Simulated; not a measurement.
# Li2CaF8Zr, PBE: a self-consistent calculation at fixed positions

Program: an electronic-structure code (development build), plane waves with its own PAW datasets. The cell is a known structure type with other elements put in, then strained and with its atoms displaced. It was generated, and needn't be a real material.

## Input

Lengths are in Å, energies in eV and positions fractional. Keys for the starting density, mixing and convergence are left out.

```yaml
crystal:
  lattice:
    - [0.01725, 5.113262, -0.0141]
    - [5.181244, 0.01725, -0.020599]
    - [2.620475, 2.579788, -5.295643]
  atoms:
    - { symbol: Li, position: [0.488954, 0.496763, 0.001647] }
    - { symbol: Ca, position: [0.988834, 0.999038, 0.986194] }
    - { symbol: F, position: [0.575617, 0.714165, 0.189126] }
    - { symbol: F, position: [0.284157, 0.721771, 0.813526] }
    - { symbol: F, position: [0.247606, 0.151437, 0.185046] }
    - { symbol: F, position: [0.86912, 0.436699, 0.817059] }
    - { symbol: F, position: [0.018676, 0.636491, 0.362753] }
    - { symbol: F, position: [0.394669, 0.354213, 0.626875] }
    - { symbol: F, position: [0.603615, 0.016747, 0.35497] }
    - { symbol: F, position: [0.94614, 0.988694, 0.6364] }
    - { symbol: Zr, position: [0.235313, 0.744977, 0.522196] }
    - { symbol: Li, position: [0.763629, 0.249408, 0.496645] }
kpoints:
  mp_grid: { grid: [4, 4, 4], shift: [0.5, 0.5, 0.0] }
magnetization:
  spin_polarized: false
scf:
  occupations: { method: gaussian, width: 0.0105 }
  lower_state_search: "off"
hamiltonian:
  pseudopotentials: { kind: paw }
  xc: pbe
basis:
  ecutwfc: 420
```

## Result

- Free energy: -12896.4513 eV per cell, -1074.7043 eV per atom (its zero depends on the PAW datasets)
- Energy extrapolated to zero smearing: -12896.4513 eV per cell
- Valence electrons: 84
- k-points at the start of the run: 32
- Spin: not polarised

Electrons near each atom are the smooth valence density's integral over a sphere (radii in Å: Li 1.40, Ca 1.40, F 0.96, Zr 1.40). The spheres may overlap, only waves up to 11 Å⁻¹ are summed, and the values aren't ionic charges.

| Atom | Electrons |
|---|---|
| Li 1 | 3.61 |
| Ca 2 | 8.56 |
| F 3 | 6.76 |
| F 4 | 6.80 |
| F 5 | 6.74 |
| F 6 | 6.77 |
| F 7 | 6.77 |
| F 8 | 6.75 |
| F 9 | 6.79 |
| F 10 | 6.78 |
| Zr 11 | 10.60 |
| Li 12 | 3.56 |

Long-wave Fourier components of the smooth valence density, as its integral over the cell times exp(-iG·r), in electrons:

| h k l | d, Å | Re | Im |
|---|---|---|---|
| 0 0 1 | 5.278 | -7.90 | 1.15 |
| 0 1 1 | 4.666 | 3.56 | -11.5 |
| 0 1 0 | 4.636 | 4.81 | 10.4 |
| 1 0 1 | 4.612 | 4.99 | 12.6 |
| 1 0 0 | 4.592 | 5.66 | -9.35 |
| 1 1 1 | 3.651 | -2.71 | 3.57 |
| 1 -1 0 | 3.627 | -0.54 | 0.39 |
| 1 1 2 | 3.016 | 14.6 | 3.00 |
| 1 -1 -1 | 2.992 | 11.9 | 3.96 |
| 1 1 0 | 2.990 | 10.7 | 3.22 |
| 1 -1 1 | 2.987 | 13.0 | -0.90 |
| 0 1 2 | 2.922 | -2.95 | -5.20 |
| 1 0 2 | 2.906 | -1.60 | 5.30 |
| 0 1 -1 | 2.900 | -2.52 | 4.73 |

This state isn't known to be the ground state.
